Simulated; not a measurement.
# Cu2Br2, PBEsol with spin-orbit coupling: a self-consistent calculation at fixed positions

Program: an electronic-structure code (development build), plane waves with its own PAW datasets. The cell is a known structure type with other elements put in, at an estimated volume. It was generated, and needn't be a real material.

## Input

Lengths are in Å, energies in eV and positions fractional. Keys for the starting density, mixing and convergence are left out.

```yaml
crystal:
  lattice:
    - [3.06653, 0.0, 0.0]
    - [0.0, 3.976597, 0.0]
    - [0.0, 0.0, 6.785934]
  atoms:
    - { symbol: Cu, position: [0.0, 0.5, 0.449] }
    - { symbol: Cu, position: [0.5, 0.0, 0.551] }
    - { symbol: Br, position: [0.0, 0.0, 0.223] }
    - { symbol: Br, position: [0.5, 0.5, 0.777] }
kpoints:
  mp_grid: { grid: [6, 5, 3], shift: [0.5, 0.0, 0.5] }
magnetization:
  noncollinear: true
  spin_orbit: true
scf:
  occupations: { method: gaussian, width: 0.0383 }
hamiltonian:
  pseudopotentials: { kind: paw_fr }
  xc: pbesol
basis:
  ecutwfc: 420
```

## Result

- Free energy: -18651.9886 eV per cell, -4662.9972 eV per atom (its zero depends on the PAW datasets)
- Energy extrapolated to zero smearing: -18651.9886 eV per cell
- Valence electrons: 52
- k-points at the start of the run: 18
- Spin: spinor wavefunctions, with every site's spin moment under 0.01 μB

Electrons near each atom are the smooth valence density's integral over a sphere (radii in Å: Cu 1.40, Br 1.40). The spheres may overlap, only waves up to 11 Å⁻¹ are summed, and the values aren't ionic charges.

| Atom | Electrons |
|---|---|
| Cu 1 | 18.50 |
| Cu 2 | 18.50 |
| Br 3 | 6.11 |
| Br 4 | 6.11 |

Long-wave Fourier components of the smooth valence density, as the integral over the cell of the density times exp(-iG·r), in electrons:

| h k l | d, Å | Re | Im |
|---|---|---|---|
| 0 0 1 | 6.786 | -31.9 | 0.00 |
| 0 1 1 | 3.431 | 0.00 | 2.73 |
| 0 1 -1 | 3.431 | 0.00 | -2.73 |
| 0 0 2 | 3.393 | 17.9 | 0.00 |
| 1 0 1 | 2.794 | 0.00 | -13.6 |
| 1 0 -1 | 2.794 | 0.00 | 13.6 |
| 0 1 2 | 2.581 | 0.00 | -17.5 |
| 0 1 -2 | 2.581 | 0.00 | 17.5 |
| 1 1 0 | 2.428 | -22.7 | 0.00 |
| 1 -1 0 | 2.428 | -22.7 | 0.00 |
| 1 1 1 | 2.286 | 24.3 | 0.00 |
| 1 1 -1 | 2.286 | 24.3 | 0.00 |
| 1 -1 1 | 2.286 | 24.3 | 0.00 |
| 1 -1 -1 | 2.286 | 24.3 | 0.00 |

This state isn't known to be the ground state.
